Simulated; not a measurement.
# Ti4Al4, PBE: a self-consistent calculation at fixed positions

Program: an electronic-structure code (development build), plane waves with its own PAW datasets. The cell is a slab in vacuum. It was generated, and needn't be a real material.

## Input

Lengths are in Å, energies in eV and positions fractional. Keys for the starting density, mixing and convergence are left out.

```yaml
crystal:
  lattice:
    - [2.858792, 0.0, 0.0]
    - [0.037862, -3.969444, 0.0]
    - [0.0, 0.0, 26.5275661]
  atoms:
    - { symbol: Ti, position: [0.980718, 0.992552, 0.3831052] }
    - { symbol: Ti, position: [0.054396, 0.978891, 0.47682726] }
    - { symbol: Ti, position: [0.010527, 0.872347, 0.58683742] }
    - { symbol: Ti, position: [0.960351, 0.822282, 0.6795786] }
    - { symbol: Al, position: [0.592301, 0.454964, 0.32042141] }
    - { symbol: Al, position: [0.589951, 0.533907, 0.41351889] }
    - { symbol: Al, position: [0.440392, 0.38249, 0.53417467] }
    - { symbol: Al, position: [0.449198, 0.432508, 0.63791283] }
kpoints:
  mp_grid: { grid: [6, 5, 1], shift: [0.0, 0.5, 0.0] }
magnetization:
  spin_polarized: false
scf:
  occupations: { method: fermi_dirac, width: 0.0198 }
  lower_state_search: "off"
hamiltonian:
  pseudopotentials: { kind: paw }
  xc: pbe
efield:
  axis: 3
  dipole_correction: true
  amplitude: -0.105
basis:
  ecutwfc: 420
```

## Result

- Free energy: -12146.0246 eV per cell, -1518.2531 eV per atom (its zero depends on the PAW datasets)
- Energy extrapolated to zero smearing: -12146.0193 eV per cell
- Valence electrons: 60
- k-points at the start of the run: 16
- Spin: not polarised

Electrons near each atom are the smooth valence density's integral over a sphere (radii in Å: Ti 1.40, Al 1.40). The spheres may overlap, only waves up to 11 Å⁻¹ are summed, and the values aren't ionic charges.

| Atom | Electrons |
|---|---|
| Ti 1 | 11.24 |
| Ti 2 | 11.03 |
| Ti 3 | 11.15 |
| Ti 4 | 11.09 |
| Al 5 | 1.97 |
| Al 6 | 2.59 |
| Al 7 | 2.34 |
| Al 8 | 2.58 |

Long-wave Fourier components of the smooth valence density, as its integral over the cell times exp(-iG·r), in electrons:

| h k l | d, Å | Re | Im |
|---|---|---|---|
| 0 0 1 | 26.528 | -44.5 | 5.93 |
| 0 0 2 | 13.264 | 12.0 | -3.73 |
| 0 0 3 | 8.842 | 10.9 | -4.38 |
| 0 0 4 | 6.632 | -12.3 | 8.49 |
| 0 0 5 | 5.306 | 2.49 | -3.42 |
| 0 0 6 | 4.421 | 3.20 | -4.49 |
| 0 1 0 | 3.969 | 23.3 | 14.5 |
| 0 1 1 | 3.926 | -28.6 | -9.42 |
| 0 1 -1 | 3.926 | -9.49 | -9.14 |
| 0 1 2 | 3.803 | 19.2 | 1.34 |
| 0 1 -2 | 3.803 | -1.02 | -3.61 |
| 0 0 7 | 3.790 | -1.49 | 4.36 |
| 0 1 3 | 3.621 | -2.56 | 1.61 |
| 0 1 -3 | 3.621 | 2.87 | 12.3 |

This state isn't known to be the ground state.
